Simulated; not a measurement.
# Y2Ir4, PBE +U with spin-orbit coupling: a self-consistent calculation at fixed positions

Program: an electronic-structure code (development build), plane waves with its own PAW datasets. The cell is strained, with displaced atoms. It was generated, and needn't be a real material.

## Input

Lengths are in Å, energies in eV and positions fractional. Keys for the starting density, mixing and convergence are left out.

```yaml
crystal:
  lattice:
    - [-0.002083, 3.777296, 3.783704]
    - [3.73451, 0.000972, 3.780649]
    - [3.721591, 3.761322, 0.013892]
  atoms:
    - { symbol: "Y", position: [0.979997, 0.959415, 0.036015] }
    - { symbol: "Y", position: [0.217115, 0.283486, 0.286566] }
    - { symbol: Ir, position: [0.633345, 0.672148, 0.55041] }
    - { symbol: Ir, position: [0.123133, 0.616737, 0.658547] }
    - { symbol: Ir, position: [0.665774, 0.59862, 0.137511] }
    - { symbol: Ir, position: [0.60422, 0.126804, 0.634778] }
kpoints:
  mp_grid: { grid: [4, 4, 4], shift: [0.0, 0.0, 0.0] }
magnetization:
  noncollinear: true
  spin_orbit: true
scf:
  occupations: { method: gaussian, width: 0.0651 }
hamiltonian:
  pseudopotentials: { kind: paw_fr }
  xc: pbe
  hubbard:
    projectors: all-electron-ortho-atomic
    sites: [{ species: Ir, l: d, u_eff: 4.49 }]
basis:
  ecutwfc: 420
```

## Result

- Free energy: -55556.4097 eV per cell, -9259.4016 eV per atom (its zero depends on the PAW datasets)
- Energy extrapolated to zero smearing: -55556.4062 eV per cell
- Valence electrons: 90
- k-points at the start of the run: 36
- Spin: spinor wavefunctions, with every site's spin moment under 0.01 μB

Electrons near each atom are the smooth valence density's integral over a sphere (radii in Å: Y 1.40, Ir 1.40). The spheres may overlap, only waves up to 11 Å⁻¹ are summed, and the values aren't ionic charges.

| Atom | Electrons |
|---|---|
| Y 1 | 9.08 |
| Y 2 | 9.03 |
| Ir 3 | 16.48 |
| Ir 4 | 16.28 |
| Ir 5 | 16.46 |
| Ir 6 | 16.23 |

Eigenvalues of the Hubbard occupation matrices (spin and orbital together):

- Ir 3 5d: 0.71 0.71 0.75 0.75 0.82 0.82 0.85 0.85 0.90 0.90
- Ir 4 5d: 0.71 0.71 0.74 0.74 0.82 0.82 0.86 0.86 0.91 0.91
- Ir 5 5d: 0.70 0.70 0.74 0.74 0.82 0.82 0.86 0.86 0.91 0.91
- Ir 6 5d: 0.70 0.70 0.74 0.74 0.83 0.83 0.87 0.87 0.91 0.91

Long-wave Fourier components of the smooth valence density, as its integral over the cell times exp(-iG·r), in electrons:

| h k l | d, Å | Re | Im |
|---|---|---|---|
| 1 0 0 | 4.347 | -7.50 | 13.6 |
| 1 1 1 | 4.344 | -12.8 | -6.54 |
| 0 1 0 | 4.342 | -11.7 | 13.2 |
| 0 0 1 | 4.322 | -14.2 | 6.04 |
| 1 1 0 | 3.775 | -7.95 | 3.19 |
| 1 0 1 | 3.769 | 12.1 | -0.38 |
| 0 1 1 | 3.729 | 0.62 | 3.22 |
| 2 1 1 | 2.673 | 7.84 | -0.21 |
| 0 1 -1 | 2.661 | 5.85 | -4.19 |
| 1 2 1 | 2.657 | 8.10 | 0.13 |
| 1 -1 0 | 2.656 | 7.48 | -1.15 |
| 1 0 -1 | 2.649 | 7.10 | 0.38 |
| 1 1 2 | 2.646 | 9.48 | -8.14 |
| 2 2 1 | 2.277 | 12.9 | -11.1 |

This state isn't known to be the ground state.
